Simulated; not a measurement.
# B4Tm2Pb4, PBE: a self-consistent calculation at fixed positions

Program: an electronic-structure code (development build), plane waves with its own PAW datasets. The cell is a known structure type with other elements put in, then strained and with its atoms displaced. It was generated, and needn't be a real material.

## Input

Lengths are in Å, energies in eV and positions fractional. Keys for the starting density, mixing and convergence are left out.

```yaml
crystal:
  lattice:
    - [6.780175, -0.055219, 0.031582]
    - [-0.055219, 6.845119, -0.030751]
    - [0.0206, -0.020058, 4.378497]
  atoms:
    - { symbol: B, position: [0.370237, 0.864693, 0.497785] }
    - { symbol: B, position: [0.13605, 0.36706, 0.489649] }
    - { symbol: B, position: [0.634915, 0.134109, 0.49299] }
    - { symbol: B, position: [0.863198, 0.636555, 0.488552] }
    - { symbol: Tm, position: [0.002318, 0.997679, 0.987942] }
    - { symbol: Tm, position: [0.499135, 0.500789, 0.000709] }
    - { symbol: Pb, position: [0.16081, 0.663796, 0.507233] }
    - { symbol: Pb, position: [0.329484, 0.162219, 0.49407] }
    - { symbol: Pb, position: [0.842761, 0.334367, 0.49458] }
    - { symbol: Pb, position: [0.660325, 0.844493, 0.503152] }
kpoints:
  mp_grid: { grid: [3, 3, 4], shift: [0.5, 0.0, 0.0] }
magnetization:
  spin_polarized: false
scf:
  occupations: { method: fermi_dirac }
  lower_state_search: "off"
hamiltonian:
  pseudopotentials: { kind: paw }
  xc: pbe
basis:
  ecutwfc: 420
```

## Result

- Free energy: -74055.3452 eV per cell, -7405.5345 eV per atom (its zero depends on the PAW datasets)
- Energy extrapolated to zero smearing: -74054.9741 eV per cell
- Valence electrons: 114
- k-points at the start of the run: 19
- Spin: not polarised

Electrons near each atom are the smooth valence density's integral over a sphere (radii in Å: B 1.15, Tm 1.40, Pb 1.40). The spheres may overlap, only waves up to 11 Å⁻¹ are summed, and the values aren't ionic charges.

| Atom | Electrons |
|---|---|
| B 1 | 3.41 |
| B 2 | 3.45 |
| B 3 | 3.37 |
| B 4 | 3.29 |
| Tm 5 | 20.84 |
| Tm 6 | 20.82 |
| Pb 7 | 12.87 |
| Pb 8 | 12.84 |
| Pb 9 | 12.87 |
| Pb 10 | 12.91 |

Long-wave Fourier components of the smooth valence density, as its integral over the cell times exp(-iG·r), in electrons:

| h k l | d, Å | Re | Im |
|---|---|---|---|
| 0 1 0 | 6.844 | 0.76 | 0.12 |
| 1 0 0 | 6.779 | 0.74 | -0.89 |
| 1 -1 0 | 4.856 | 22.7 | 0.61 |
| 1 1 0 | 4.778 | 22.5 | -0.24 |
| 0 0 1 | 4.378 | -11.8 | 0.86 |
| 0 1 -1 | 3.703 | 0.50 | -0.82 |
| 1 0 1 | 3.693 | -0.37 | 1.44 |
| 0 1 1 | 3.673 | -1.71 | 1.95 |
| 1 0 -1 | 3.663 | -0.83 | -1.42 |
| 0 2 0 | 3.422 | 17.6 | 0.54 |
| 2 0 0 | 3.390 | 17.4 | -0.67 |
| 1 -1 1 | 3.273 | 44.5 | 0.00 |
| 1 -1 -1 | 3.231 | 44.8 | -2.12 |
| 1 1 1 | 3.228 | 44.0 | 1.78 |

This state isn't known to be the ground state.
